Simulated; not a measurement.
# Sn4Co4Er4, PBE: a self-consistent calculation at fixed positions

Program: an electronic-structure code (development build), plane waves with its own PAW datasets. The cell matches entry 1527132 of the Crystallography Open Database, at 0.988 times its volume per atom.

## Input

Lengths are in Å, energies in eV and positions fractional. Keys for the starting density, mixing and convergence are left out.

```yaml
crystal:
  lattice:
    - [7.074269, 0.0, 0.0]
    - [0.0, 4.478444, 0.0]
    - [0.0, 0.0, 7.416925]
  atoms:
    - { symbol: Sn, position: [0.756, 0.25, 0.623] }
    - { symbol: Sn, position: [0.744, 0.75, 0.123] }
    - { symbol: Sn, position: [0.256, 0.25, 0.877] }
    - { symbol: Sn, position: [0.244, 0.75, 0.377] }
    - { symbol: Co, position: [0.142, 0.25, 0.561] }
    - { symbol: Co, position: [0.358, 0.75, 0.061] }
    - { symbol: Co, position: [0.642, 0.25, 0.939] }
    - { symbol: Co, position: [0.858, 0.75, 0.439] }
    - { symbol: Er, position: [0.021, 0.25, 0.18] }
    - { symbol: Er, position: [0.479, 0.75, 0.68] }
    - { symbol: Er, position: [0.521, 0.25, 0.32] }
    - { symbol: Er, position: [0.979, 0.75, 0.82] }
kpoints:
  mp_grid: { grid: [3, 4, 3], shift: [0.5, 0.0, 0.5] }
magnetization:
  spin_polarized: false
scf:
  occupations: { method: fermi_dirac }
  lower_state_search: "off"
hamiltonian:
  pseudopotentials: { kind: paw }
  xc: pbe
basis:
  ecutwfc: 420
```

## Result

- Free energy: -92948.1319 eV per cell, -7745.6777 eV per atom (its zero depends on the PAW datasets)
- Energy extrapolated to zero smearing: -92946.9513 eV per cell
- Valence electrons: 212
- k-points at the start of the run: 12
- Spin: not polarised

Electrons near each atom are the smooth valence density's integral over a sphere (radii in Å: Sn 1.40, Co 1.39, Er 1.40). The spheres may overlap, only waves up to 11 Å⁻¹ are summed, and the values aren't ionic charges.

| Atom | Electrons |
|---|---|
| Sn 1 | 12.56 |
| Sn 2 | 12.56 |
| Sn 3 | 12.56 |
| Sn 4 | 12.56 |
| Co 5 | 16.55 |
| Co 6 | 16.55 |
| Co 7 | 16.55 |
| Co 8 | 16.55 |
| Er 9 | 20.14 |
| Er 10 | 20.14 |
| Er 11 | 20.14 |
| Er 12 | 20.14 |

Long-wave Fourier components of the smooth valence density, as its integral over the cell times exp(-iG·r), in electrons:

| h k l | d, Å | Re | Im |
|---|---|---|---|
| 1 0 1 | 5.119 | -5.24 | 0.00 |
| 1 0 -1 | 5.119 | -5.24 | 0.00 |
| 0 1 1 | 3.834 | -11.8 | 0.00 |
| 0 1 -1 | 3.834 | 11.8 | 0.00 |
| 0 0 2 | 3.708 | -0.82 | 0.00 |
| 2 0 0 | 3.537 | 13.0 | 0.00 |
| 1 1 1 | 3.371 | 9.41 | 0.00 |
| 1 1 -1 | 3.371 | 9.41 | 0.00 |
| 1 -1 1 | 3.371 | -9.41 | 0.00 |
| 1 -1 -1 | 3.371 | -9.41 | 0.00 |
| 1 0 2 | 3.284 | 0.38 | 0.00 |
| 1 0 -2 | 3.284 | -0.38 | 0.00 |
| 2 0 1 | 3.193 | 2.98 | 0.00 |
| 2 0 -1 | 3.193 | -2.98 | 0.00 |

This state isn't known to be the ground state.
